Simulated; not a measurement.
# Mn4S8Cs7, a composed functional: a self-consistent calculation at fixed positions

Program: an electronic-structure code (development build), plane waves with its own PAW datasets. The cell is a crystal's, with a point defect. It was generated, and needn't be a real material.

## Input

Lengths are in Å, energies in eV and positions fractional. Keys for the starting density, mixing and convergence are left out.

```yaml
crystal:
  lattice:
    - [3.651286, 6.317596, 9.47307]
    - [7.344518, -0.086237, 0.045219]
    - [3.57485, 6.633591, -3.353858]
  atoms:
    - { symbol: Mn, position: [0.12356, 0.991816, 0.868729], spin: 4.5 }
    - { symbol: Mn, position: [0.631278, 0.022842, 0.3658], spin: -4.5 }
    - { symbol: Mn, position: [0.374975, 0.009184, 0.623482], spin: 4.5 }
    - { symbol: Mn, position: [0.869172, 0.997698, 0.128329], spin: -4.5 }
    - { symbol: S, position: [0.438958, 0.279786, 0.344004] }
    - { symbol: S, position: [0.952214, 0.260239, 0.867938] }
    - { symbol: S, position: [0.04979, 0.720175, 0.160564] }
    - { symbol: S, position: [0.559965, 0.714484, 0.630257] }
    - { symbol: S, position: [0.30259, 0.090099, 0.888976] }
    - { symbol: S, position: [0.787321, 0.081112, 0.392382] }
    - { symbol: S, position: [0.196283, 0.909613, 0.6054] }
    - { symbol: S, position: [0.698645, 0.90177, 0.105682] }
    - { symbol: Cs, position: [0.070833, 0.180947, 0.237853] }
    - { symbol: Cs, position: [0.586758, 0.181332, 0.741689] }
    - { symbol: Cs, position: [0.429717, 0.811638, 0.262969] }
    - { symbol: Cs, position: [0.929103, 0.81517, 0.764902] }
    - { symbol: Cs, position: [0.176562, 0.477887, 0.533772] }
    - { symbol: Cs, position: [0.673524, 0.514274, 0.013649] }
    - { symbol: Cs, position: [0.817139, 0.514938, 0.45535] }
kpoints:
  mp_grid: { grid: [2, 3, 3], shift: [0.5, 0.5, 0.0] }
magnetization:
  spin_polarized: true
scf:
  occupations: { method: fermi_dirac }
hamiltonian:
  pseudopotentials: { kind: paw }
  xc: { exchange: r2scan, correlation: pbe }
basis:
  ecutwfc: 500
```

## Result

- Free energy: -62683.1404 eV per cell, -3299.1127 eV per atom (its zero depends on the PAW datasets)
- Energy extrapolated to zero smearing: -62683.0292 eV per cell
- Valence electrons: 171
- k-points at the start of the run: 9
- Spin: collinear
- Total spin moment of the cell: about -0.2 μB

Electrons near each atom are the smooth valence density's integral over a sphere (radii in Å: Mn 1.40, S 1.32, Cs 1.40). The spheres may overlap, only waves up to 11 Å⁻¹ are summed, and the values aren't ionic charges. The spin moments are the program's own, from other spheres that don't overlap.

| Atom | Electrons | Spin moment, μB |
|---|---|---|
| Mn 1 | 14.04 | 4.09 |
| Mn 2 | 14.27 | -3.81 |
| Mn 3 | 13.97 | 4.13 |
| Mn 4 | 14.12 | -4.13 |
| S 5 | 5.34 | 0.00 |
| S 6 | 5.42 | -0.01 |
| S 7 | 5.35 | -0.01 |
| S 8 | 5.34 | -0.01 |
| S 9 | 5.36 | -0.02 |
| S 10 | 5.58 | -0.03 |
| S 11 | 5.39 | 0.00 |
| S 12 | 5.43 | -0.04 |
| Cs 13 | 6.72 | 0.00 |
| Cs 14 | 6.72 | 0.00 |
| Cs 15 | 6.72 | 0.00 |
| Cs 16 | 6.71 | 0.00 |
| Cs 17 | 6.72 | 0.01 |
| Cs 18 | 6.72 | -0.01 |
| Cs 19 | 6.72 | -0.01 |

Long-wave Fourier components of the smooth valence density, as its integral over the cell times exp(-iG·r), in electrons:

| h k l | d, Å | Re | Im |
|---|---|---|---|
| 1 0 0 | 11.304 | 3.47 | 8.94 |
| 0 0 1 | 7.422 | -6.89 | -2.65 |
| 1 0 1 | 6.590 | 52.7 | 7.97 |
| 0 1 0 | 6.479 | 58.8 | -0.92 |
| 1 1 1 | 6.352 | 47.4 | -5.67 |
| 1 1 0 | 6.287 | -2.92 | -2.77 |
| 0 1 1 | 6.171 | 6.40 | 3.18 |
| 1 0 -1 | 5.879 | -0.36 | 5.24 |
| 2 0 0 | 5.652 | 0.62 | -7.06 |
| 1 -1 0 | 5.130 | -0.33 | -5.85 |
| 2 1 1 | 5.066 | -3.08 | 5.30 |
| 2 1 0 | 4.855 | -1.58 | 5.11 |
| 1 -1 -1 | 4.801 | -5.20 | -4.25 |
| 2 0 1 | 4.792 | 7.49 | -2.50 |

This state isn't known to be the ground state.
